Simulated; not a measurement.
# Cu2O6V2, PBE +U: a self-consistent calculation at fixed positions

Program: an electronic-structure code (development build), plane waves with its own PAW datasets. The cell matches entry 1530636 of the Crystallography Open Database, at 1.031 times its volume per atom.

## Input

Lengths are in Å, energies in eV and positions fractional. Keys for the starting density, mixing and convergence are left out.

```yaml
crystal:
  lattice:
    - [2.50834064, 1.44819042, 4.74274381]
    - [-2.50834064, 1.44819042, 4.74274381]
    - [0.0, -2.89638083, 4.74274381]
  atoms:
    - { symbol: Cu, position: [0.14183, 0.14183, 0.14183] }
    - { symbol: Cu, position: [0.85817, 0.85817, 0.85817] }
    - { symbol: O, position: [0.44695, 0.71405, 0.0685] }
    - { symbol: O, position: [0.0685, 0.44695, 0.71405] }
    - { symbol: O, position: [0.71405, 0.0685, 0.44695] }
    - { symbol: O, position: [0.55305, 0.28595, 0.9315] }
    - { symbol: O, position: [0.9315, 0.55305, 0.28595] }
    - { symbol: O, position: [0.28595, 0.9315, 0.55305] }
    - { symbol: V, position: [0.35471, 0.35471, 0.35471] }
    - { symbol: V, position: [0.64529, 0.64529, 0.64529] }
kpoints:
  mp_grid: { grid: [4, 4, 4], shift: [0.0, 0.0, 0.0] }
magnetization:
  spin_polarized: true
scf:
  occupations: { method: gaussian, width: 0.0157 }
hamiltonian:
  pseudopotentials: { kind: paw }
  xc: pbe
  hubbard:
    projectors: all-electron-ortho-atomic
    sites:
      - { species: Cu, l: d, u_eff: 6.05 }
      - { species: V, l: d, u_eff: 2.83 }
basis:
  ecutwfc: 420
```

## Result

- Free energy: -22473.9060 eV per cell, -2247.3906 eV per atom (its zero depends on the PAW datasets)
- Energy extrapolated to zero smearing: -22473.9060 eV per cell
- Valence electrons: 100
- k-points at the start of the run: 14
- Spin: collinear, with every site's spin moment under 0.01 μB

Electrons near each atom are the smooth valence density's integral over a sphere (radii in Å: Cu 1.40, O 0.95, V 1.40). The spheres may overlap, only waves up to 11 Å⁻¹ are summed, and the values aren't ionic charges.

| Atom | Electrons |
|---|---|
| Cu 1 | 18.64 |
| Cu 2 | 18.64 |
| O 3 | 5.70 |
| O 4 | 5.70 |
| O 5 | 5.70 |
| O 6 | 5.70 |
| O 7 | 5.70 |
| O 8 | 5.70 |
| V 9 | 13.53 |
| V 10 | 13.53 |

Long-wave Fourier components of the smooth valence density, as its integral over the cell times exp(-iG·r), in electrons:

| h k l | d, Å | Re | Im |
|---|---|---|---|
| 1 1 1 | 4.743 | -6.87 | 0.00 |
| 0 0 1 | 4.155 | 5.86 | 0.00 |
| 0 1 0 | 4.155 | 5.86 | 0.00 |
| 1 0 0 | 4.155 | 5.86 | 0.00 |
| 0 1 1 | 3.708 | -13.8 | 0.00 |
| 1 0 1 | 3.708 | -13.8 | 0.00 |
| 1 1 0 | 3.708 | -13.8 | 0.00 |
| 1 1 2 | 2.752 | -37.3 | 0.00 |
| 1 2 1 | 2.752 | -37.3 | 0.00 |
| 2 1 1 | 2.752 | -37.3 | 0.00 |
| 0 1 -1 | 2.508 | 29.7 | 0.00 |
| 1 0 -1 | 2.508 | 29.7 | 0.00 |
| 1 -1 0 | 2.508 | 29.7 | 0.00 |
| 1 2 2 | 2.381 | -3.10 | 0.00 |

This state isn't known to be the ground state.
